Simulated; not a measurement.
# Mn2C2O6, PBE +U: a self-consistent calculation at fixed positions

Program: an electronic-structure code (development build), plane waves with its own PAW datasets. The cell is strained, with displaced atoms. It was generated, and needn't be a real material.

## Input

Lengths are in Å, energies in eV and positions fractional. Keys for the starting density, mixing and convergence are left out.

```yaml
crystal:
  lattice:
    - [4.821329, 0.018598, -0.027176]
    - [-2.394558, 4.113759, 0.021689]
    - [-0.040424, -2.738483, 5.178305]
  atoms:
    - { symbol: Mn, position: [0.99585, 0.004796, 0.003034], spin: 4.5 }
    - { symbol: Mn, position: [0.489329, 0.992969, 0.501777], spin: -4.5 }
    - { symbol: C, position: [0.261418, 0.485868, 0.728807], spin: 0.0 }
    - { symbol: C, position: [0.738264, 0.47718, 0.250824], spin: 0.0 }
    - { symbol: O, position: [0.517288, 0.503634, 0.748221], spin: 0.0 }
    - { symbol: O, position: [0.242022, 0.761596, 0.723221], spin: 0.0 }
    - { symbol: O, position: [0.985198, 0.208998, 0.74083], spin: 0.0 }
    - { symbol: O, position: [0.485559, 0.516476, 0.273035], spin: 0.0 }
    - { symbol: O, position: [0.737135, 0.230416, 0.260111], spin: 0.0 }
    - { symbol: O, position: [0.027848, 0.799431, 0.253938], spin: 0.0 }
kpoints:
  mp_grid: { grid: [5, 5, 4], shift: [0.0, 0.5, 0.5] }
magnetization:
  spin_polarized: true
scf:
  occupations: { method: fermi_dirac }
hamiltonian:
  pseudopotentials: { kind: paw }
  xc: pbe
  hubbard:
    projectors: all-electron-ortho-atomic
    sites: [{ species: Mn, l: d, u_eff: 2.33 }]
basis:
  ecutwfc: 420
```

## Result

- Free energy: -11701.5577 eV per cell, -1170.1558 eV per atom (its zero depends on the PAW datasets)
- Energy extrapolated to zero smearing: -11701.5577 eV per cell
- Valence electrons: 74
- k-points at the start of the run: 50
- Spin: collinear
- Total spin moment of the cell: about 0.0 μB

Electrons near each atom are the smooth valence density's integral over a sphere (radii in Å: Mn 1.40, C 1.06, O 0.95). The spheres may overlap, only waves up to 11 Å⁻¹ are summed, and the values aren't ionic charges. The spin moments are the program's own, from other spheres that don't overlap.

| Atom | Electrons | Spin moment, μB |
|---|---|---|
| Mn 1 | 14.01 | 4.15 |
| Mn 2 | 14.19 | -4.08 |
| C 3 | 5.82 | 0.00 |
| C 4 | 5.69 | 0.00 |
| O 5 | 6.12 | 0.00 |
| O 6 | 5.87 | -0.01 |
| O 7 | 5.89 | 0.00 |
| O 8 | 5.93 | 0.00 |
| O 9 | 6.11 | 0.00 |
| O 10 | 5.78 | 0.00 |

Long-wave Fourier components of the smooth valence density, as its integral over the cell times exp(-iG·r), in electrons:

| h k l | d, Å | Re | Im |
|---|---|---|---|
| 0 0 1 | 5.183 | -3.02 | -0.13 |
| 1 0 0 | 4.025 | -0.50 | -0.88 |
| 1 -1 0 | 4.019 | 1.67 | 0.47 |
| 0 1 -1 | 3.981 | 0.87 | -0.64 |
| 1 0 -1 | 3.691 | 10.8 | 1.60 |
| 0 1 0 | 3.649 | 11.8 | 0.26 |
| 1 -1 1 | 3.642 | 10.6 | 0.88 |
| 1 -1 -1 | 2.853 | 30.6 | -0.04 |
| 1 0 1 | 2.834 | 30.5 | 1.91 |
| 0 1 -2 | 2.823 | 27.5 | 1.64 |
| 0 0 2 | 2.592 | -8.20 | -1.03 |
| 1 0 -2 | 2.504 | 2.35 | 1.11 |
| 0 1 1 | 2.488 | 0.58 | -1.55 |
| 1 -1 2 | 2.474 | -0.70 | 1.82 |

This state isn't known to be the ground state.
